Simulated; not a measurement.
# GdPb3, a composed functional: a self-consistent calculation at fixed positions

Program: an electronic-structure code (development build), plane waves with its own PAW datasets. The cell matches entry 1523856 of the Crystallography Open Database, at 0.995 times its volume per atom.

## Input

Lengths are in Å, energies in eV and positions fractional. Keys for the starting density, mixing and convergence are left out.

```yaml
crystal:
  lattice:
    - [4.820213, 0.0, 0.0]
    - [0.0, 4.820213, 0.0]
    - [0.0, 0.0, 4.820213]
  atoms:
    - { symbol: Gd, position: [0.0, 0.0, 0.0] }
    - { symbol: Pb, position: [0.0, 0.5, 0.5] }
    - { symbol: Pb, position: [0.5, 0.0, 0.5] }
    - { symbol: Pb, position: [0.5, 0.5, 0.0] }
kpoints:
  mp_grid: { grid: [4, 4, 4], shift: [0.5, 0.5, 0.5] }
magnetization:
  spin_polarized: false
scf:
  occupations: { method: fermi_dirac }
  lower_state_search: "off"
hamiltonian:
  pseudopotentials: { kind: paw }
  xc: { exchange: rpw86, correlation: pbe }
basis:
  ecutwfc: 420
```

## Result

- Free energy: -45361.4808 eV per cell, -11340.3702 eV per atom (its zero depends on the PAW datasets)
- Energy extrapolated to zero smearing: -45361.0522 eV per cell
- Valence electrons: 60
- k-points at the start of the run: 4
- Spin: not polarised

Electrons near each atom are the smooth valence density's integral over a sphere (radii in Å: Gd 1.40, Pb 1.40). The spheres may overlap, only waves up to 11 Å⁻¹ are summed, and the values aren't ionic charges.

| Atom | Electrons |
|---|---|
| Gd 1 | 15.86 |
| Pb 2 | 12.08 |
| Pb 3 | 12.08 |
| Pb 4 | 12.08 |

Long-wave Fourier components of the smooth valence density, as its integral over the cell times exp(-iG·r), in electrons:

| h k l | d, Å | Re | Im |
|---|---|---|---|
| 0 0 1 | 4.820 | 3.46 | 0.00 |
| 0 1 0 | 4.820 | 3.46 | 0.00 |
| 1 0 0 | 4.820 | 3.46 | 0.00 |
| 0 1 1 | 3.408 | 3.11 | 0.00 |
| 0 1 -1 | 3.408 | 3.11 | 0.00 |
| 1 0 1 | 3.408 | 3.11 | 0.00 |
| 1 0 -1 | 3.408 | 3.11 | 0.00 |
| 1 1 0 | 3.408 | 3.11 | 0.00 |
| 1 -1 0 | 3.408 | 3.11 | 0.00 |
| 1 1 1 | 2.783 | 30.4 | 0.00 |
| 1 1 -1 | 2.783 | 30.4 | 0.00 |
| 1 -1 1 | 2.783 | 30.4 | 0.00 |
| 1 -1 -1 | 2.783 | 30.4 | 0.00 |
| 0 0 2 | 2.410 | 25.6 | 0.00 |

A later search on this cell and these settings reached a state 24 meV per atom lower, so the state above isn't the ground state.
